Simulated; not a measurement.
# Cs2FeVCl6, BLYP: a self-consistent calculation at fixed positions

Program: an electronic-structure code (development build), plane waves with its own PAW datasets. The cell is a known structure type with other elements put in, then strained and with its atoms displaced. It was generated, and needn't be a real material.

## Input

Lengths are in Å, energies in eV and positions fractional. Keys for the starting density, mixing and convergence are left out.

```yaml
crystal:
  lattice:
    - [0.097064, 4.985262, 5.00339]
    - [4.974499, 0.079035, 5.021419]
    - [4.99755, 5.026341, 0.055984]
  atoms:
    - { symbol: Cs, position: [0.295336, 0.251749, 0.222755] }
    - { symbol: Cs, position: [0.753304, 0.753109, 0.732557] }
    - { symbol: Fe, position: [0.520463, 0.485849, 0.461134] }
    - { symbol: V, position: [0.97762, 0.988387, 0.011238] }
    - { symbol: Cl, position: [0.271624, 0.752377, 0.755897] }
    - { symbol: Cl, position: [0.773657, 0.245682, 0.735737] }
    - { symbol: Cl, position: [0.728898, 0.231314, 0.241662] }
    - { symbol: Cl, position: [0.272091, 0.750884, 0.213999] }
    - { symbol: Cl, position: [0.786937, 0.747686, 0.215452] }
    - { symbol: Cl, position: [0.205328, 0.242474, 0.773974] }
kpoints:
  mp_grid: { grid: [3, 3, 3], shift: [0.5, 0.5, 0.0] }
magnetization:
  spin_polarized: false
scf:
  occupations: { method: fermi_dirac, width: 0.0236 }
  lower_state_search: "off"
hamiltonian:
  pseudopotentials: { kind: paw }
  xc: blyp
basis:
  ecutwfc: 420
```

## Result

- Free energy: -25303.5986 eV per cell, -2530.3599 eV per atom (its zero depends on the PAW datasets)
- Energy extrapolated to zero smearing: -25303.5766 eV per cell
- Valence electrons: 89
- k-points at the start of the run: 14
- Spin: not polarised

Electrons near each atom are the smooth valence density's integral over a sphere (radii in Å: Cs 1.40, Fe 1.40, V 1.40, Cl 1.28). The spheres may overlap, only waves up to 11 Å⁻¹ are summed, and the values aren't ionic charges.

| Atom | Electrons |
|---|---|
| Cs 1 | 6.72 |
| Cs 2 | 6.71 |
| Fe 3 | 15.15 |
| V 4 | 12.31 |
| Cl 5 | 6.25 |
| Cl 6 | 6.26 |
| Cl 7 | 6.33 |
| Cl 8 | 6.27 |
| Cl 9 | 6.34 |
| Cl 10 | 6.26 |

Long-wave Fourier components of the smooth valence density, as its integral over the cell times exp(-iG·r), in electrons:

| h k l | d, Å | Re | Im |
|---|---|---|---|
| 1 1 1 | 5.820 | 2.82 | -1.11 |
| 0 0 1 | 5.733 | 1.06 | -3.89 |
| 0 1 0 | 5.697 | -1.95 | -0.44 |
| 1 0 0 | 5.669 | -3.38 | 3.58 |
| 1 1 0 | 4.984 | 24.0 | 2.12 |
| 1 0 1 | 4.965 | 23.6 | 3.04 |
| 0 1 1 | 4.936 | 22.9 | 5.00 |
| 1 1 2 | 3.544 | 20.0 | 5.92 |
| 1 2 1 | 3.533 | 20.6 | 3.64 |
| 2 1 1 | 3.530 | 20.1 | 2.68 |
| 0 1 -1 | 3.505 | 20.7 | -0.19 |
| 1 0 -1 | 3.482 | 19.6 | -7.17 |
| 1 -1 0 | 3.459 | 20.0 | -1.37 |
| 2 2 1 | 3.027 | -4.02 | 1.27 |

This state isn't known to be the ground state.
